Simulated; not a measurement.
# K2Yb2Si2S8, a composed functional +U: a self-consistent calculation at fixed positions

Program: an electronic-structure code (development build), plane waves with its own PAW datasets. The cell is disordered. It was generated, and needn't be a real material.

## Input

Lengths are in Å, energies in eV and positions fractional. Keys for the starting density, mixing and convergence are left out.

```yaml
crystal:
  lattice:
    - [6.807697, 0.158214, 0.011553]
    - [0.29689, 7.759791, 0.318922]
    - [2.738427, -0.304111, 7.119217]
  atoms:
    - { symbol: K, position: [0.695375, 0.182483, 0.121879] }
    - { symbol: K, position: [0.374311, 0.682065, 0.167533] }
    - { symbol: Yb, position: [0.858931, 0.463126, 0.67423] }
    - { symbol: Yb, position: [0.096474, 0.025868, 0.533031] }
    - { symbol: Si, position: [0.994454, 0.564322, 0.034077] }
    - { symbol: Si, position: [0.8239, 0.817332, 0.886552] }
    - { symbol: S, position: [0.853169, 0.747851, 0.381608] }
    - { symbol: S, position: [0.452904, 0.838465, 0.649638] }
    - { symbol: S, position: [0.372421, 0.530589, 0.774695] }
    - { symbol: S, position: [0.34844, 0.356748, 0.498026] }
    - { symbol: S, position: [0.218747, 0.299397, 0.152323] }
    - { symbol: S, position: [0.640344, 0.161237, 0.561449] }
    - { symbol: S, position: [0.14318, 0.938083, 0.95] }
    - { symbol: S, position: [0.166587, 0.25451, 0.83803] }
kpoints:
  mp_grid: { grid: [3, 3, 3], shift: [0.0, 0.5, 0.0] }
magnetization:
  spin_polarized: false
scf:
  occupations: { method: fermi_dirac }
hamiltonian:
  pseudopotentials: { kind: paw }
  xc: { exchange: r2scan, correlation: pbe }
  hubbard: { projectors: atomic, sites: [{ species: Yb, l: f, u_eff: 7.44 }] }
basis:
  ecutwfc: 500
```

## Result

- Free energy: -39217.2259 eV per cell, -2801.2304 eV per atom (its zero depends on the PAW datasets)
- Energy extrapolated to zero smearing: -39217.0953 eV per cell
- Valence electrons: 122
- k-points at the start of the run: 14
- Spin: not polarised

Electrons near each atom are the smooth valence density's integral over a sphere (radii in Å: K 1.40, Yb 1.40, Si 1.40, S 1.32). The spheres may overlap, only waves up to 11 Å⁻¹ are summed, and the values aren't ionic charges.

| Atom | Electrons |
|---|---|
| K 1 | 7.84 |
| K 2 | 7.84 |
| Yb 3 | 21.96 |
| Yb 4 | 21.95 |
| Si 5 | 2.78 |
| Si 6 | 2.91 |
| S 7 | 5.09 |
| S 8 | 4.96 |
| S 9 | 5.12 |
| S 10 | 5.13 |
| S 11 | 5.10 |
| S 12 | 5.09 |
| S 13 | 5.08 |
| S 14 | 5.15 |

Eigenvalues of the Hubbard occupation matrices (for one spin):

- Yb 3 4f: 0.99 1.00 1.00 1.00 1.00 1.00 1.00
- Yb 4 4f: 0.99 1.00 1.00 1.00 1.00 1.00 1.00

Long-wave Fourier components of the smooth valence density, as its integral over the cell times exp(-iG·r), in electrons:

| h k l | d, Å | Re | Im |
|---|---|---|---|
| 0 1 0 | 7.757 | -1.15 | -10.7 |
| 0 0 1 | 7.124 | -22.2 | 22.6 |
| 1 0 0 | 6.343 | 23.0 | -5.29 |
| 1 0 1 | 5.907 | -20.4 | 11.8 |
| 0 1 -1 | 5.275 | -14.7 | 16.1 |
| 0 1 1 | 5.219 | -4.88 | -5.77 |
| 1 1 0 | 5.064 | 7.82 | -21.1 |
| 1 1 1 | 4.812 | 19.3 | 9.22 |
| 1 -1 0 | 4.769 | 4.65 | -11.2 |
| 1 -1 1 | 4.594 | 0.13 | 10.3 |
| 1 0 -1 | 4.067 | -7.36 | -14.3 |
| 0 2 0 | 3.878 | 17.8 | 0.04 |
| 1 0 2 | 3.730 | 18.8 | -14.6 |
| 1 1 -1 | 3.671 | -24.2 | 22.4 |

This state isn't known to be the ground state.
